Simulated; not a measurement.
# Sn2P4Cd2, PBE: a self-consistent calculation at fixed positions

Program: an electronic-structure code (development build), plane waves with its own PAW datasets. The cell is a known structure type with other elements put in, then strained and with its atoms displaced. It was generated, and needn't be a real material.

## Input

Lengths are in Å, energies in eV and positions fractional. Keys for the starting density, mixing and convergence are left out.

```yaml
crystal:
  lattice:
    - [-0.036578, 5.840563, 0.031532]
    - [5.944972, -0.036578, -0.068445]
    - [3.022642, 2.870461, -5.806017]
  atoms:
    - { symbol: Sn, position: [0.489245, 0.433735, 0.03166] }
    - { symbol: Sn, position: [0.268514, 0.754118, 0.493095] }
    - { symbol: P, position: [0.402525, 0.370066, 0.743644] }
    - { symbol: P, position: [0.637728, 0.109711, 0.256367] }
    - { symbol: P, position: [0.882086, 0.88816, 0.758207] }
    - { symbol: P, position: [0.118419, 0.610054, 0.280438] }
    - { symbol: Cd, position: [0.994652, 0.024031, 0.014311] }
    - { symbol: Cd, position: [0.747327, 0.256004, 0.524059] }
kpoints:
  mp_grid: { grid: [4, 4, 3], shift: [0.0, 0.5, 0.5] }
magnetization:
  spin_polarized: false
scf:
  occupations: { method: fermi_dirac }
  lower_state_search: "off"
hamiltonian:
  pseudopotentials: { kind: paw }
  xc: pbe
basis:
  ecutwfc: 420
```

## Result

- Free energy: -31579.6440 eV per cell, -3947.4555 eV per atom (its zero depends on the PAW datasets)
- Energy extrapolated to zero smearing: -31579.6427 eV per cell
- Valence electrons: 88
- k-points at the start of the run: 24
- Spin: not polarised

Electrons near each atom are the smooth valence density's integral over a sphere (radii in Å: Sn 1.40, P 1.39, Cd 1.40). The spheres may overlap, only waves up to 11 Å⁻¹ are summed, and the values aren't ionic charges.

| Atom | Electrons |
|---|---|
| Sn 1 | 12.31 |
| Sn 2 | 12.35 |
| P 3 | 4.69 |
| P 4 | 4.80 |
| P 5 | 4.39 |
| P 6 | 4.53 |
| Cd 7 | 18.92 |
| Cd 8 | 19.02 |

Long-wave Fourier components of the smooth valence density, as the integral over the cell of the density times exp(-iG·r), in electrons:

| h k l | d, Å | Re | Im |
|---|---|---|---|
| 0 0 1 | 5.786 | -0.92 | -1.61 |
| 0 1 1 | 5.338 | 10.1 | -0.75 |
| 0 1 0 | 5.238 | 6.67 | -13.3 |
| 1 0 0 | 5.236 | 4.43 | 6.52 |
| 1 0 1 | 5.191 | 4.36 | -5.32 |
| 1 -1 0 | 4.191 | -0.84 | -0.32 |
| 1 1 1 | 4.140 | -0.36 | 3.86 |
| 1 -1 -1 | 3.434 | 45.8 | -4.89 |
| 1 1 2 | 3.381 | 44.0 | -17.6 |
| 1 -1 1 | 3.356 | 46.5 | 3.82 |
| 1 1 0 | 3.353 | 45.6 | 9.78 |
| 0 1 2 | 3.271 | -1.42 | -9.45 |
| 1 0 -1 | 3.235 | 9.28 | -5.33 |
| 1 0 2 | 3.203 | 9.90 | 5.95 |

This state isn't known to be the ground state.
